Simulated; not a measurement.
# CdNH3F, r2SCAN: a self-consistent calculation at fixed positions

Program: an electronic-structure code (development build), plane waves with its own PAW datasets. The system is an isolated atom, molecule or cluster in a periodic box.

## Input

Lengths are in Å, energies in eV and positions fractional. Keys for the starting density, mixing and convergence are left out.

```yaml
crystal:
  lattice:
    - [14.678195, 0.0, 0.0]
    - [0.0, 12.888847, 0.0]
    - [0.0, 0.0, 13.91236]
  atoms:
    - { symbol: Cd, position: [0.526077163, 0.53017576, 0.471266539] }
    - { symbol: "N", position: [0.419811175, 0.47699666, 0.544037979] }
    - { symbol: H, position: [0.369246706, 0.537266421, 0.555870255] }
    - { symbol: H, position: [0.379487624, 0.420508929, 0.506066782] }
    - { symbol: H, position: [0.434041096, 0.453208154, 0.610427347] }
    - { symbol: F, position: [0.630753294, 0.579491071, 0.389572653] }
kpoints:
  mp_grid: { grid: [1, 1, 1], shift: [0.0, 0.0, 0.0] }
magnetization:
  spin_polarized: false
scf:
  occupations: { method: fermi_dirac, width: 0.0111 }
  lower_state_search: "off"
hamiltonian:
  pseudopotentials: { kind: paw }
  xc: r2scan
total_charge: 1
basis:
  ecutwfc: 500
```

## Result

- Free energy: -9504.8388 eV per cell, -1584.1398 eV per atom (its zero depends on the PAW datasets)
- Energy extrapolated to zero smearing: -9504.8388 eV per cell
- Valence electrons: 34
- k-points at the start of the run: 1
- Spin: not polarised

Electrons near each atom are the smooth valence density's integral over a sphere (radii in Å: Cd 1.40, N 1.02, H 0.66, F 0.96). The spheres may overlap, only waves up to 11 Å⁻¹ are summed, and the values aren't ionic charges.

| Atom | Electrons |
|---|---|
| Cd 1 | 18.79 |
| N 2 | 5.47 |
| H 3 | 0.82 |
| H 4 | 0.83 |
| H 5 | 0.98 |
| F 6 | 6.63 |

Long-wave Fourier components of the smooth valence density, as its integral over the cell times exp(-iG·r), in electrons:

| h k l | d, Å | Re | Im |
|---|---|---|---|
| 1 0 0 | 14.678 | -29.8 | 4.57 |
| 0 0 1 | 13.912 | -31.0 | -5.87 |
| 0 1 0 | 12.889 | -31.9 | 5.88 |
| 1 0 1 | 10.097 | 32.5 | 1.15 |
| 1 0 -1 | 10.097 | 22.5 | -8.02 |
| 1 1 0 | 9.685 | 24.5 | -8.71 |
| 1 -1 0 | 9.685 | 31.7 | 0.89 |
| 0 1 1 | 9.455 | 32.4 | 0.19 |
| 0 1 -1 | 9.455 | 26.1 | -10.2 |
| 1 1 1 | 7.949 | -29.9 | 4.59 |
| 1 1 -1 | 7.949 | -16.3 | 9.67 |
| 1 -1 1 | 7.949 | -31.1 | -6.91 |
| 1 -1 -1 | 7.949 | -26.9 | 4.41 |
| 2 0 0 | 7.339 | 19.6 | -6.67 |

This state isn't known to be the ground state.
